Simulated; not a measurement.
# Si2Cd2Co, a composed functional: a self-consistent calculation at fixed positions

Program: an electronic-structure code (development build), plane waves with its own PAW datasets. The cell is a known structure type with other elements put in, at an estimated volume. It was generated, and needn't be a real material.

## Input

Lengths are in Å, energies in eV and positions fractional. Keys for the starting density, mixing and convergence are left out.

```yaml
crystal:
  lattice:
    - [0.0, 3.951784, 0.0]
    - [3.951784, 0.0, 0.0]
    - [1.975892, 1.975892, -5.265521]
  atoms:
    - { symbol: Si, position: [0.375, 0.375, 0.25] }
    - { symbol: Si, position: [0.625, 0.625, 0.75] }
    - { symbol: Cd, position: [0.75, 0.25, 0.5] }
    - { symbol: Cd, position: [0.25, 0.75, 0.5] }
    - { symbol: Co, position: [0.0, 0.0, 0.0] }
kpoints:
  mp_grid: { grid: [3, 3, 2], shift: [0, 0, 0] }
magnetization:
  spin_polarized: false
scf:
  occupations: { method: fermi_dirac, width: 0.113 }
hamiltonian:
  pseudopotentials: { kind: paw }
  xc:
    exchange: hjs_pbesol
    correlation: pbesol
    exx: { coeff: 0.261, omega: 0.189 }
basis:
  ecutwfc: 420
```

## Result

The hybrid ran on the mesh above. Its free energy and density were then corrected to a 5×5×4 mesh, by adding the change that a PBEsol run showed between the two meshes.

- Free energy: -22761.7978 eV per cell, -4552.3596 eV per atom (its zero depends on the PAW datasets)
- Valence electrons: 65
- k-points at the start of the run: 8
- Spin: not polarised

Electrons near each atom are the smooth valence density's integral over a sphere (radii in Å: Si 1.40, Cd 1.40, Co 1.39). The spheres may overlap, only waves up to 11 Å⁻¹ are summed, and the values aren't ionic charges.

| Atom | Electrons |
|---|---|
| Si 1 | 3.74 |
| Si 2 | 3.74 |
| Cd 3 | 19.42 |
| Cd 4 | 19.42 |
| Co 5 | 15.98 |

Long-wave Fourier components of the smooth valence density, as its integral over the cell times exp(-iG·r), in electrons:

| h k l | d, Å | Re | Im |
|---|---|---|---|
| 0 0 1 | 5.266 | -19.3 | 0.00 |
| 0 1 0 | 3.700 | 11.4 | 0.00 |
| 0 1 1 | 3.700 | 11.4 | 0.00 |
| 1 0 0 | 3.700 | 11.4 | 0.00 |
| 1 0 1 | 3.700 | 11.4 | 0.00 |
| 1 1 1 | 2.794 | -11.7 | 0.00 |
| 1 -1 0 | 2.794 | -11.7 | 0.00 |
| 0 0 2 | 2.633 | 34.6 | 0.00 |
| 0 1 2 | 2.624 | 12.7 | 0.00 |
| 0 1 -1 | 2.624 | 12.7 | 0.00 |
| 1 0 2 | 2.624 | 12.7 | 0.00 |
| 1 0 -1 | 2.624 | 12.7 | 0.00 |
| 1 1 0 | 2.468 | 34.3 | 0.00 |
| 1 1 2 | 2.468 | 34.2 | 0.00 |

This state isn't known to be the ground state.
